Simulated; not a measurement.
# TaP, PBE: a self-consistent calculation at fixed positions

Program: an electronic-structure code (development build), plane waves with its own PAW datasets. The cell is a known structure type with other elements put in, at an estimated volume. It was generated, and needn't be a real material.

## Input

Lengths are in Å, energies in eV and positions fractional. Keys for the starting density, mixing and convergence are left out.

```yaml
crystal:
  lattice:
    - [0.0, 2.521089, 2.521089]
    - [2.521089, 0.0, 2.521089]
    - [2.521089, 2.521089, 0.0]
  atoms:
    - { symbol: Ta, position: [0.0, 0.0, 0.0] }
    - { symbol: P, position: [0.5, 0.5, 0.5] }
kpoints:
  mp_grid: { grid: [6, 6, 6], shift: [0.0, 0.0, 0.0] }
magnetization:
  spin_polarized: false
scf:
  occupations: { method: tetrahedron }
  lower_state_search: "off"
hamiltonian:
  pseudopotentials: { kind: paw }
  xc: pbe
basis:
  ecutwfc: 420
```

## Result

- Free energy: -10688.7869 eV per cell, -5344.3935 eV per atom (its zero depends on the PAW datasets)
- Valence electrons: 18
- k-points at the start of the run: 16
- Spin: not polarised

Electrons near each atom are the smooth valence density's integral over a sphere (radii in Å: Ta 1.40, P 1.39). The spheres may overlap, only waves up to 11 Å⁻¹ are summed, and the values aren't ionic charges.

| Atom | Electrons |
|---|---|
| Ta 1 | 11.33 |
| P 2 | 5.16 |

Long-wave Fourier components of the smooth valence density, as the integral over the cell of the density times exp(-iG·r), in electrons:

| h k l | d, Å | Re | Im |
|---|---|---|---|
| 0 0 1 | 2.911 | 4.61 | 0.00 |
| 0 1 0 | 2.911 | 4.61 | 0.00 |
| 1 0 0 | 2.911 | 4.61 | 0.00 |
| 1 1 1 | 2.911 | 4.61 | 0.00 |
| 0 1 1 | 2.521 | 6.27 | 0.00 |
| 1 0 1 | 2.521 | 6.27 | 0.00 |
| 1 1 0 | 2.521 | 6.27 | 0.00 |
| 0 1 -1 | 1.783 | 2.69 | 0.00 |
| 1 0 -1 | 1.783 | 2.69 | 0.00 |
| 1 1 2 | 1.783 | 2.69 | 0.00 |
| 1 2 1 | 1.783 | 2.69 | 0.00 |
| 1 -1 0 | 1.783 | 2.69 | 0.00 |
| 2 1 1 | 1.783 | 2.69 | 0.00 |
| 0 1 2 | 1.520 | 1.87 | 0.00 |

This state isn't known to be the ground state.
